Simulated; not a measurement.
# BaYFe4O8, r2SCAN: a self-consistent calculation at fixed positions

Program: an electronic-structure code (development build), plane waves with its own PAW datasets. The cell is a known structure type with other elements put in, at an estimated volume. It was generated, and needn't be a real material.

## Input

Lengths are in Å, energies in eV and positions fractional. Keys for the starting density, mixing and convergence are left out.

```yaml
crystal:
  lattice:
    - [5.403733, 0.0, 0.0]
    - [-2.701867, 4.679771, 0.0]
    - [0.0, 0.0, 7.698346]
  atoms:
    - { symbol: Ba, position: [0.0, 0.0, 0.0] }
    - { symbol: "Y", position: [0.0, 0.0, 0.5] }
    - { symbol: Fe, position: [0.3333, 0.6667, 0.2364] }
    - { symbol: Fe, position: [0.3333, 0.6667, 0.7636] }
    - { symbol: Fe, position: [0.6667, 0.3333, 0.7636] }
    - { symbol: Fe, position: [0.6667, 0.3333, 0.2364] }
    - { symbol: O, position: [0.3333, 0.6667, 0.0] }
    - { symbol: O, position: [0.6667, 0.3333, 0.0] }
    - { symbol: O, position: [0.3297, 0.0, 0.3092] }
    - { symbol: O, position: [0.0, 0.3297, 0.3092] }
    - { symbol: O, position: [0.6703, 0.6703, 0.3092] }
    - { symbol: O, position: [0.0, 0.6703, 0.6908] }
    - { symbol: O, position: [0.6703, 0.0, 0.6908] }
    - { symbol: O, position: [0.3297, 0.3297, 0.6908] }
kpoints:
  mp_grid: { grid: [4, 4, 3], shift: [0.0, 0.0, 0.5] }
magnetization:
  spin_polarized: false
scf:
  occupations: { method: cold, width: 0.0172 }
  lower_state_search: "off"
hamiltonian:
  pseudopotentials: { kind: paw }
  xc: r2scan
basis:
  ecutwfc: 500
```

## Result

- Free energy: -32318.1612 eV per cell, -2308.4401 eV per atom (its zero depends on the PAW datasets)
- Energy extrapolated to zero smearing: -32318.1614 eV per cell
- Valence electrons: 133
- k-points at the start of the run: 17
- Spin: not polarised

Electrons near each atom are the smooth valence density's integral over a sphere (radii in Å: Ba 1.40, Y 1.40, Fe 1.40, O 0.95). The spheres may overlap, only waves up to 11 Å⁻¹ are summed, and the values aren't ionic charges.

| Atom | Electrons |
|---|---|
| Ba 1 | 7.31 |
| Y 2 | 8.86 |
| Fe 3 | 16.49 |
| Fe 4 | 16.49 |
| Fe 5 | 16.49 |
| Fe 6 | 16.49 |
| O 7 | 5.68 |
| O 8 | 5.68 |
| O 9 | 5.70 |
| O 10 | 5.70 |
| O 11 | 5.70 |
| O 12 | 5.70 |
| O 13 | 5.70 |
| O 14 | 5.70 |

Long-wave Fourier components of the smooth valence density, as its integral over the cell times exp(-iG·r), in electrons:

| h k l | d, Å | Re | Im |
|---|---|---|---|
| 0 0 1 | 7.698 | 2.77 | 0.00 |
| 0 1 0 | 4.680 | -18.4 | 0.00 |
| 1 0 0 | 4.680 | -18.4 | 0.00 |
| 1 -1 0 | 4.680 | -18.5 | 0.00 |
| 0 1 1 | 3.999 | -9.15 | 0.00 |
| 0 1 -1 | 3.999 | -9.15 | 0.00 |
| 1 0 1 | 3.999 | -9.15 | 0.00 |
| 1 0 -1 | 3.999 | -9.15 | 0.00 |
| 1 -1 1 | 3.999 | -9.16 | 0.00 |
| 1 -1 -1 | 3.999 | -9.16 | 0.00 |
| 0 0 2 | 3.849 | -50.8 | 0.00 |
| 0 1 2 | 2.973 | 25.9 | 0.00 |
| 0 1 -2 | 2.973 | 25.9 | 0.00 |
| 1 0 2 | 2.973 | 25.9 | 0.00 |

This state isn't known to be the ground state.
